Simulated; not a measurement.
# O12Ge4Ni4, PBE +U: a self-consistent calculation at fixed positions

Program: an electronic-structure code (development build), plane waves with its own PAW datasets. The cell is a known structure type with other elements put in, at an estimated volume. It was generated, and needn't be a real material.

## Input

Lengths are in Å, energies in eV and positions fractional. Keys for the starting density, mixing and convergence are left out.

```yaml
crystal:
  lattice:
    - [4.77806602, 0.0, 2.91661072]
    - [0.0, 8.46115816, 0.0]
    - [4.77806602, 0.0, -2.91661072]
  atoms:
    - { symbol: O, position: [0.1535, 0.153, 0.6535] }
    - { symbol: O, position: [0.6535, 0.153, 0.1535] }
    - { symbol: O, position: [0.3465, 0.653, 0.8465] }
    - { symbol: O, position: [0.8465, 0.653, 0.3465] }
    - { symbol: O, position: [0.151, 0.0, 0.151] }
    - { symbol: O, position: [0.651, 0.0, 0.651] }
    - { symbol: O, position: [0.349, 0.5, 0.349] }
    - { symbol: O, position: [0.849, 0.5, 0.849] }
    - { symbol: Ge, position: [0.29, 0.0, 0.79] }
    - { symbol: Ge, position: [0.79, 0.0, 0.29] }
    - { symbol: Ge, position: [0.21, 0.5, 0.71] }
    - { symbol: Ge, position: [0.71, 0.5, 0.21] }
    - { symbol: Ni, position: [0.25, 0.25, 0.25], spin: 2.0 }
    - { symbol: Ni, position: [0.75, 0.25, 0.75], spin: 2.0 }
    - { symbol: Ni, position: [0.25, 0.75, 0.25], spin: 2.0 }
    - { symbol: Ni, position: [0.75, 0.75, 0.75], spin: 2.0 }
    - { symbol: O, position: [0.1535, 0.847, 0.6535] }
    - { symbol: O, position: [0.6535, 0.847, 0.1535] }
    - { symbol: O, position: [0.3465, 0.347, 0.8465] }
    - { symbol: O, position: [0.8465, 0.347, 0.3465] }
kpoints:
  mp_grid: { grid: [4, 2, 4], shift: [0.0, 0.0, 0.0] }
magnetization:
  spin_polarized: true
scf:
  occupations: { method: fermi_dirac }
hamiltonian:
  pseudopotentials: { kind: paw }
  xc: pbe
  hubbard:
    projectors: all-electron-ortho-atomic
    sites: [{ species: Ni, l: d, u: 6.86, j: 0.7 }]
total_charge: 2
basis:
  ecutwfc: 420
```

## Result

- Free energy: -47347.3545 eV per cell, -2367.3677 eV per atom (its zero depends on the PAW datasets)
- Energy extrapolated to zero smearing: -47347.2922 eV per cell
- Valence electrons: 198
- k-points at the start of the run: 14
- Spin: collinear
- Total spin moment of the cell: about 10.0 μB

Electrons near each atom are the smooth valence density's integral over a sphere (radii in Å: O 0.95, Ge 1.40, Ni 1.38). The spheres may overlap, only waves up to 11 Å⁻¹ are summed, and the values aren't ionic charges. The spin moments are the program's own, from other spheres that don't overlap.

| Atom | Electrons | Spin moment, μB |
|---|---|---|
| O 1 | 5.55 | 0.28 |
| O 2 | 5.55 | 0.28 |
| O 3 | 5.55 | 0.28 |
| O 4 | 5.55 | 0.28 |
| O 5 | 5.73 | 0.03 |
| O 6 | 5.73 | 0.03 |
| O 7 | 5.73 | 0.03 |
| O 8 | 5.73 | 0.03 |
| Ge 9 | 14.19 | 0.00 |
| Ge 10 | 14.19 | 0.00 |
| Ge 11 | 14.19 | 0.00 |
| Ge 12 | 14.19 | 0.00 |
| Ni 13 | 16.82 | 1.79 |
| Ni 14 | 16.82 | 1.79 |
| Ni 15 | 16.82 | 1.79 |
| Ni 16 | 16.82 | 1.79 |
| O 17 | 5.55 | 0.28 |
| O 18 | 5.55 | 0.28 |
| O 19 | 5.55 | 0.28 |
| O 20 | 5.55 | 0.28 |

Long-wave Fourier components of the smooth valence density, as its integral over the cell times exp(-iG·r), in electrons:

| h k l | d, Å | Re | Im |
|---|---|---|---|
| 1 0 1 | 4.778 | -13.7 | 0.00 |
| 0 2 0 | 4.231 | -10.2 | 0.00 |
| 1 1 1 | 4.160 | 0.00 | -17.8 |
| 1 -1 1 | 4.160 | 0.00 | -17.8 |
| 1 2 1 | 3.167 | 78.1 | 0.00 |
| 1 -2 1 | 3.167 | 78.1 | 0.00 |
| 1 0 -1 | 2.917 | -1.69 | 0.00 |
| 0 0 2 | 2.490 | -94.1 | 0.00 |
| 2 0 0 | 2.490 | -94.1 | 0.00 |
| 1 3 1 | 2.429 | 0.00 | -57.8 |
| 1 -3 1 | 2.429 | 0.00 | -57.8 |
| 1 2 -1 | 2.401 | -55.9 | 0.00 |
| 1 -2 -1 | 2.401 | -55.9 | 0.00 |
| 2 0 2 | 2.389 | 31.1 | 0.00 |

This state isn't known to be the ground state.
